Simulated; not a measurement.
# BrO4Bi2Cl, PBE: a self-consistent calculation at fixed positions

Program: an electronic-structure code (development build), plane waves with its own PAW datasets. The cell is a known structure type with other elements put in, at an estimated volume. It was generated, and needn't be a real material.

## Input

Lengths are in Å, energies in eV and positions fractional. Keys for the starting density, mixing and convergence are left out.

```yaml
crystal:
  lattice:
    - [3.916844, 0.0, 0.0]
    - [0.0, 3.916844, 0.0]
    - [0.0, 0.0, 9.051577]
  atoms:
    - { symbol: Br, position: [0.0, 0.0, 0.0] }
    - { symbol: O, position: [0.5, 0.0, 0.848] }
    - { symbol: O, position: [0.0, 0.5, 0.848] }
    - { symbol: O, position: [0.5, 0.0, 0.152] }
    - { symbol: O, position: [0.0, 0.5, 0.152] }
    - { symbol: Bi, position: [0.5, 0.5, 0.7196] }
    - { symbol: Bi, position: [0.5, 0.5, 0.2804] }
    - { symbol: Cl, position: [0.0, 0.0, 0.5] }
kpoints:
  mp_grid: { grid: [5, 5, 2], shift: [0.0, 0.0, 0.0] }
magnetization:
  spin_polarized: false
scf:
  occupations: { method: fermi_dirac, width: 0.1144 }
  lower_state_search: "off"
hamiltonian:
  pseudopotentials: { kind: paw }
  xc: pbe
basis:
  ecutwfc: 420
```

## Result

- Free energy: -30918.6034 eV per cell, -3864.8254 eV per atom (its zero depends on the PAW datasets)
- Energy extrapolated to zero smearing: -30918.5227 eV per cell
- Valence electrons: 68
- k-points at the start of the run: 12
- Spin: not polarised

Electrons near each atom are the smooth valence density's integral over a sphere (radii in Å: Br 1.40, O 0.95, Bi 1.40, Cl 1.28). The spheres may overlap, only waves up to 11 Å⁻¹ are summed, and the values aren't ionic charges.

| Atom | Electrons |
|---|---|
| Br 1 | 5.70 |
| O 2 | 5.52 |
| O 3 | 5.52 |
| O 4 | 5.52 |
| O 5 | 5.52 |
| Bi 6 | 12.67 |
| Bi 7 | 12.67 |
| Cl 8 | 6.18 |

Long-wave Fourier components of the smooth valence density, as its integral over the cell times exp(-iG·r), in electrons:

| h k l | d, Å | Re | Im |
|---|---|---|---|
| 0 0 1 | 9.052 | 8.02 | 0.00 |
| 0 0 2 | 4.526 | -17.3 | 0.00 |
| 0 1 0 | 3.917 | -11.0 | 0.00 |
| 1 0 0 | 3.917 | -11.0 | 0.00 |
| 0 1 1 | 3.595 | 2.72 | 0.00 |
| 0 1 -1 | 3.595 | 2.72 | 0.00 |
| 1 0 1 | 3.595 | 2.72 | 0.00 |
| 1 0 -1 | 3.595 | 2.72 | 0.00 |
| 0 0 3 | 3.017 | -9.38 | 0.00 |
| 0 1 2 | 2.962 | 20.4 | 0.00 |
| 0 1 -2 | 2.962 | 20.4 | 0.00 |
| 1 0 2 | 2.962 | 20.4 | 0.00 |
| 1 0 -2 | 2.962 | 20.4 | 0.00 |
| 1 1 0 | 2.770 | 2.89 | 0.00 |

This state isn't known to be the ground state.
